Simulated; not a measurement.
# Si2Ag2Cu, LDA: a self-consistent calculation at fixed positions

Program: an electronic-structure code (development build), plane waves with its own PAW datasets. The cell is a known structure type with other elements put in, then strained and with its atoms displaced. It was generated, and needn't be a real material.

## Input

Lengths are in Å, energies in eV and positions fractional. Keys for the starting density, mixing and convergence are left out.

```yaml
crystal:
  lattice:
    - [-0.151517, 4.042156, 0.045221]
    - [4.179708, -0.151517, 0.067961]
    - [1.93279, 1.89122, -4.675772]
  atoms:
    - { symbol: Si, position: [0.424171, 0.319621, 0.193206] }
    - { symbol: Si, position: [0.560017, 0.581061, 0.829187] }
    - { symbol: Ag, position: [0.674407, 0.196365, 0.461519] }
    - { symbol: Ag, position: [0.310441, 0.748494, 0.434049] }
    - { symbol: Cu, position: [0.04685, 0.971952, 0.983079] }
kpoints:
  mp_grid: { grid: [5, 5, 4], shift: [0.0, 0.5, 0.0] }
magnetization:
  spin_polarized: false
scf:
  occupations: { method: fermi_dirac }
  lower_state_search: "off"
hamiltonian:
  pseudopotentials: { kind: paw }
  xc: lda
basis:
  ecutwfc: 420
```

## Result

- Free energy: -22682.4750 eV per cell, -4536.4950 eV per atom (its zero depends on the PAW datasets)
- Energy extrapolated to zero smearing: -22682.4469 eV per cell
- Valence electrons: 65
- k-points at the start of the run: 51
- Spin: not polarised

Electrons near each atom are the smooth valence density's integral over a sphere (radii in Å: Si 1.40, Ag 1.40, Cu 1.40). The spheres may overlap, only waves up to 11 Å⁻¹ are summed, and the values aren't ionic charges.

| Atom | Electrons |
|---|---|
| Si 1 | 5.02 |
| Si 2 | 3.84 |
| Ag 3 | 18.62 |
| Ag 4 | 18.48 |
| Cu 5 | 18.21 |

Long-wave Fourier components of the smooth valence density, as its integral over the cell times exp(-iG·r), in electrons:

| h k l | d, Å | Re | Im |
|---|---|---|---|
| 0 0 1 | 4.729 | -11.1 | -8.60 |
| 0 1 0 | 3.865 | 18.0 | 2.82 |
| 0 1 1 | 3.767 | 9.91 | 2.50 |
| 1 0 0 | 3.743 | -0.09 | -5.37 |
| 1 0 1 | 3.678 | 21.8 | 0.67 |
| 1 -1 0 | 3.013 | -9.16 | -4.19 |
| 1 1 1 | 2.797 | -1.90 | -10.6 |
| 0 1 -1 | 2.558 | 8.22 | 1.83 |
| 1 -1 1 | 2.549 | 33.7 | -0.45 |
| 1 -1 -1 | 2.533 | 30.6 | -16.4 |
| 1 0 -1 | 2.514 | 22.3 | -8.23 |
| 0 1 2 | 2.474 | 11.8 | 4.87 |
| 1 0 2 | 2.455 | 9.04 | -4.62 |
| 1 1 0 | 2.451 | 30.5 | 2.46 |

This state isn't known to be the ground state.
